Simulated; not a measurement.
# SnY, PBE with spin-orbit coupling: a self-consistent calculation at fixed positions

Program: an electronic-structure code (development build), plane waves with its own PAW datasets. The cell is a known structure type with other elements put in, at an estimated volume. It was generated, and needn't be a real material.

## Input

Lengths are in Å, energies in eV and positions fractional. Keys for the starting density, mixing and convergence are left out.

```yaml
crystal:
  lattice:
    - [3.524143, 0.0, 0.0]
    - [0.0, 3.524143, 0.0]
    - [0.0, 0.0, 3.524143]
  atoms:
    - { symbol: Sn, position: [0.5, 0.5, 0.5] }
    - { symbol: "Y", position: [0.0, 0.0, 0.0] }
kpoints:
  mp_grid: { grid: [5, 5, 5], shift: [0.0, 0.0, 0.0] }
magnetization:
  noncollinear: true
  spin_orbit: true
scf:
  occupations: { method: fermi_dirac }
hamiltonian:
  pseudopotentials: { kind: paw_fr }
  xc: pbe
basis:
  ecutwfc: 420
```

## Result

- Free energy: -9876.3474 eV per cell, -4938.1737 eV per atom (its zero depends on the PAW datasets)
- Energy extrapolated to zero smearing: -9876.2965 eV per cell
- Valence electrons: 25
- k-points at the start of the run: 10
- Spin: spinor wavefunctions, with every site's spin moment under 0.01 μB

Electrons near each atom are the smooth valence density's integral over a sphere (radii in Å: Sn 1.40, Y 1.40). The spheres may overlap, only waves up to 11 Å⁻¹ are summed, and the values aren't ionic charges.

| Atom | Electrons |
|---|---|
| Sn 1 | 12.51 |
| Y 2 | 9.13 |

Long-wave Fourier components of the smooth valence density, as its integral over the cell times exp(-iG·r), in electrons:

| h k l | d, Å | Re | Im |
|---|---|---|---|
| 0 0 1 | 3.524 | -3.04 | 0.00 |
| 0 1 0 | 3.524 | -3.04 | 0.00 |
| 1 0 0 | 3.524 | -3.04 | 0.00 |
| 0 1 1 | 2.492 | 10.9 | 0.00 |
| 0 1 -1 | 2.492 | 10.9 | 0.00 |
| 1 0 1 | 2.492 | 10.9 | 0.00 |
| 1 0 -1 | 2.492 | 10.9 | 0.00 |
| 1 1 0 | 2.492 | 10.9 | 0.00 |
| 1 -1 0 | 2.492 | 10.9 | 0.00 |
| 1 1 1 | 2.035 | -2.31 | 0.00 |
| 1 1 -1 | 2.035 | -2.31 | 0.00 |
| 1 -1 1 | 2.035 | -2.31 | 0.00 |
| 1 -1 -1 | 2.035 | -2.31 | 0.00 |
| 0 0 2 | 1.762 | 6.46 | 0.00 |

This state isn't known to be the ground state.
